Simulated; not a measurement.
# In2Tb, a composed functional: a self-consistent calculation at fixed positions

Program: an electronic-structure code (development build), plane waves with its own PAW datasets. The cell is a known structure type with other elements put in, at an estimated volume. It was generated, and needn't be a real material.

## Input

Lengths are in Å, energies in eV and positions fractional. Keys for the starting density, mixing and convergence are left out.

```yaml
crystal:
  lattice:
    - [4.749532, 0.0, 0.0]
    - [-2.374766, 4.113216, 0.0]
    - [0.0, 0.0, 4.504911]
  atoms:
    - { symbol: In, position: [0.3333, 0.6667, 0.5] }
    - { symbol: In, position: [0.6666, 0.3333, 0.5] }
    - { symbol: Tb, position: [0.0, 0.0, 0.0] }
kpoints:
  mp_grid: { grid: [3, 3, 2], shift: [0, 0, 0] }
magnetization:
  spin_polarized: false
scf:
  occupations: { method: fermi_dirac, width: 0.1481 }
hamiltonian:
  pseudopotentials: { kind: paw }
  xc:
    exchange: pbe
    correlation: pbe
    exx: { coeff: 0.322, omega: 0.148 }
basis:
  ecutwfc: 420
```

## Result

The hybrid ran on the mesh above. Its free energy and density were then corrected to a 5×5×4 mesh, by adding the change that a PBE run showed between the two meshes.

- Free energy: -21145.7387 eV per cell, -7048.5796 eV per atom (its zero depends on the PAW datasets)
- Valence electrons: 45
- Spin: not polarised

Electrons near each atom are the smooth valence density's integral over a sphere (radii in Å: In 1.40, Tb 1.40). The spheres may overlap, only waves up to 11 Å⁻¹ are summed, and the values aren't ionic charges.

| Atom | Electrons |
|---|---|
| In 1 | 11.57 |
| In 2 | 11.57 |
| Tb 3 | 16.46 |

Long-wave Fourier components of the smooth valence density, as its integral over the cell times exp(-iG·r), in electrons:

| h k l | d, Å | Re | Im |
|---|---|---|---|
| 0 0 1 | 4.505 | -5.31 | 0.00 |
| 0 1 0 | 4.113 | 4.36 | 0.00 |
| 1 0 0 | 4.113 | 4.36 | 0.00 |
| 1 -1 0 | 4.113 | 4.36 | 0.00 |
| 0 1 1 | 3.038 | 19.1 | 0.00 |
| 0 1 -1 | 3.038 | 19.1 | 0.00 |
| 1 0 1 | 3.038 | 19.1 | 0.00 |
| 1 0 -1 | 3.038 | 19.1 | 0.00 |
| 1 -1 1 | 3.038 | 19.1 | 0.00 |
| 1 -1 -1 | 3.038 | 19.1 | 0.00 |
| 1 1 0 | 2.375 | 21.1 | 0.00 |
| 1 -2 0 | 2.375 | 21.1 | 0.00 |
| 2 -1 0 | 2.375 | 21.1 | 0.01 |
| 0 0 2 | 2.252 | 19.9 | 0.00 |

A later search on this cell and these settings reached a lower state, so the state above isn't the ground state.
